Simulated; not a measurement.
# Ge6Pt2, a composed functional: a self-consistent calculation at fixed positions

Program: an electronic-structure code (development build), plane waves with its own PAW datasets. The cell is a known structure type with other elements put in, then strained and with its atoms displaced. It was generated, and needn't be a real material.

## Input

Lengths are in Å, energies in eV and positions fractional. Keys for the starting density, mixing and convergence are left out.

```yaml
crystal:
  lattice:
    - [5.26884, -1.7e-05, 0.049986]
    - [-1.7e-05, 5.28345, -0.012263]
    - [0.049986, -0.012263, 5.252817]
  atoms:
    - { symbol: Ge, position: [0.259394, 0.018583, 0.507553] }
    - { symbol: Ge, position: [0.492797, 0.768188, 0.011406] }
    - { symbol: Ge, position: [0.745863, 0.996756, 0.475132] }
    - { symbol: Ge, position: [0.517994, 0.259611, 0.018525] }
    - { symbol: Ge, position: [0.971304, 0.514877, 0.747689] }
    - { symbol: Ge, position: [0.991933, 0.483861, 0.241433] }
    - { symbol: Pt, position: [0.010791, 0.991259, 0.994779] }
    - { symbol: Pt, position: [0.491002, 0.515136, 0.481459] }
kpoints:
  mp_grid: { grid: [4, 4, 4], shift: [0.0, 0.5, 0.5] }
magnetization:
  spin_polarized: false
scf:
  occupations: { method: fermi_dirac }
  lower_state_search: "off"
hamiltonian:
  pseudopotentials: { kind: paw }
  xc: { exchange: b88, correlation: pbe }
basis:
  ecutwfc: 420
```

## Result

- Free energy: -50956.5113 eV per cell, -6369.5639 eV per atom (its zero depends on the PAW datasets)
- Energy extrapolated to zero smearing: -50956.4615 eV per cell
- Valence electrons: 120
- k-points at the start of the run: 32
- Spin: not polarised

Electrons near each atom are the smooth valence density's integral over a sphere (radii in Å: Ge 1.40, Pt 1.40). The spheres may overlap, only waves up to 11 Å⁻¹ are summed, and the values aren't ionic charges.

| Atom | Electrons |
|---|---|
| Ge 1 | 12.80 |
| Ge 2 | 12.82 |
| Ge 3 | 12.80 |
| Ge 4 | 12.80 |
| Ge 5 | 12.78 |
| Ge 6 | 12.80 |
| Pt 7 | 16.83 |
| Pt 8 | 16.83 |

Long-wave Fourier components of the smooth valence density, as its integral over the cell times exp(-iG·r), in electrons:

| h k l | d, Å | Re | Im |
|---|---|---|---|
| 0 1 0 | 5.283 | 0.74 | 0.96 |
| 1 0 0 | 5.268 | -1.17 | 1.73 |
| 0 0 1 | 5.252 | 0.62 | -4.81 |
| 1 0 1 | 3.755 | 6.51 | 4.48 |
| 0 1 -1 | 3.733 | 6.83 | -0.26 |
| 1 1 0 | 3.731 | 3.16 | -3.20 |
| 1 -1 0 | 3.730 | 2.72 | -2.10 |
| 0 1 1 | 3.716 | 2.12 | 1.17 |
| 1 0 -1 | 3.685 | 4.69 | -3.10 |
| 1 -1 1 | 3.066 | 2.07 | -3.32 |
| 1 1 1 | 3.056 | 4.54 | -1.15 |
| 1 1 -1 | 3.027 | 1.13 | 1.18 |
| 1 -1 -1 | 3.018 | -7.64 | -2.54 |
| 0 2 0 | 2.642 | 36.4 | 0.77 |

This state isn't known to be the ground state.
